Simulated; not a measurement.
# Al2TiCu2Na3F6, PBE: a self-consistent calculation at fixed positions

Program: an electronic-structure code (development build), plane waves with its own PAW datasets. The cell is a stack of two films. It was generated, and needn't be a real material.

## Input

Lengths are in Å, energies in eV and positions fractional. Keys for the starting density, mixing and convergence are left out.

```yaml
crystal:
  lattice:
    - [5.027867, 0.015524, 0.002218]
    - [-2.500484, 4.334836, -0.020463]
    - [0.004275, -0.043056, 9.54126]
  atoms:
    - { symbol: Al, position: [0.236513, 0.832619, 0.040434] }
    - { symbol: Ti, position: [0.896647, 0.151378, 0.159799] }
    - { symbol: Cu, position: [0.569314, 0.483615, 0.096235] }
    - { symbol: Cu, position: [0.231013, 0.841082, 0.241975] }
    - { symbol: Al, position: [0.623655, 0.504478, 0.874367] }
    - { symbol: Na, position: [0.968994, 0.175764, 0.556036] }
    - { symbol: Na, position: [0.302305, 0.833692, 0.704668] }
    - { symbol: Na, position: [0.637764, 0.50716, 0.404716] }
    - { symbol: F, position: [0.782869, 0.817321, 0.73982] }
    - { symbol: F, position: [0.153964, 0.538251, 0.389663] }
    - { symbol: F, position: [0.578382, 0.998847, 0.387139] }
    - { symbol: F, position: [0.348479, 0.348288, 0.725242] }
    - { symbol: F, position: [0.179186, 0.004311, 0.391541] }
    - { symbol: F, position: [0.782926, 0.36078, 0.71859] }
kpoints:
  mp_grid: { grid: [4, 4, 2], shift: [0.0, 0.5, 0.0] }
magnetization:
  spin_polarized: false
scf:
  occupations: { method: fermi_dirac }
  lower_state_search: "off"
hamiltonian:
  pseudopotentials: { kind: paw }
  xc: pbe
basis:
  ecutwfc: 420
```

## Result

- Free energy: -26136.8625 eV per cell, -1866.9187 eV per atom (its zero depends on the PAW datasets)
- Energy extrapolated to zero smearing: -26136.7760 eV per cell
- Valence electrons: 125
- k-points at the start of the run: 16
- Spin: not polarised

Electrons near each atom are the smooth valence density's integral over a sphere (radii in Å: Al 1.40, Ti 1.40, Cu 1.40, Na 1.40, F 0.96). The spheres may overlap, only waves up to 11 Å⁻¹ are summed, and the values aren't ionic charges.

| Atom | Electrons |
|---|---|
| Al 1 | 2.51 |
| Ti 2 | 10.35 |
| Cu 3 | 18.52 |
| Cu 4 | 19.67 |
| Al 5 | 2.83 |
| Na 6 | 8.46 |
| Na 7 | 8.22 |
| Na 8 | 8.25 |
| F 9 | 6.74 |
| F 10 | 6.71 |
| F 11 | 6.70 |
| F 12 | 6.75 |
| F 13 | 6.81 |
| F 14 | 6.73 |

Long-wave Fourier components of the smooth valence density, as its integral over the cell times exp(-iG·r), in electrons:

| h k l | d, Å | Re | Im |
|---|---|---|---|
| 0 0 1 | 9.541 | -9.93 | -23.6 |
| 0 0 2 | 4.771 | -26.2 | -13.8 |
| 1 0 0 | 4.363 | -6.74 | -4.96 |
| 0 1 0 | 4.342 | -1.84 | 3.13 |
| 1 -1 0 | 4.340 | 0.38 | -11.2 |
| 1 0 -1 | 3.973 | -0.23 | 6.57 |
| 0 1 -1 | 3.966 | -20.3 | 5.86 |
| 1 0 1 | 3.962 | -22.4 | 9.85 |
| 1 -1 1 | 3.958 | 2.55 | 1.57 |
| 1 -1 -1 | 3.942 | 20.4 | -14.3 |
| 0 1 1 | 3.939 | -3.76 | -3.71 |
| 0 1 -2 | 3.226 | -2.81 | -22.0 |
| 1 0 -2 | 3.225 | -11.2 | 14.7 |
| 1 -1 2 | 3.219 | 21.7 | -1.28 |

This state isn't known to be the ground state.
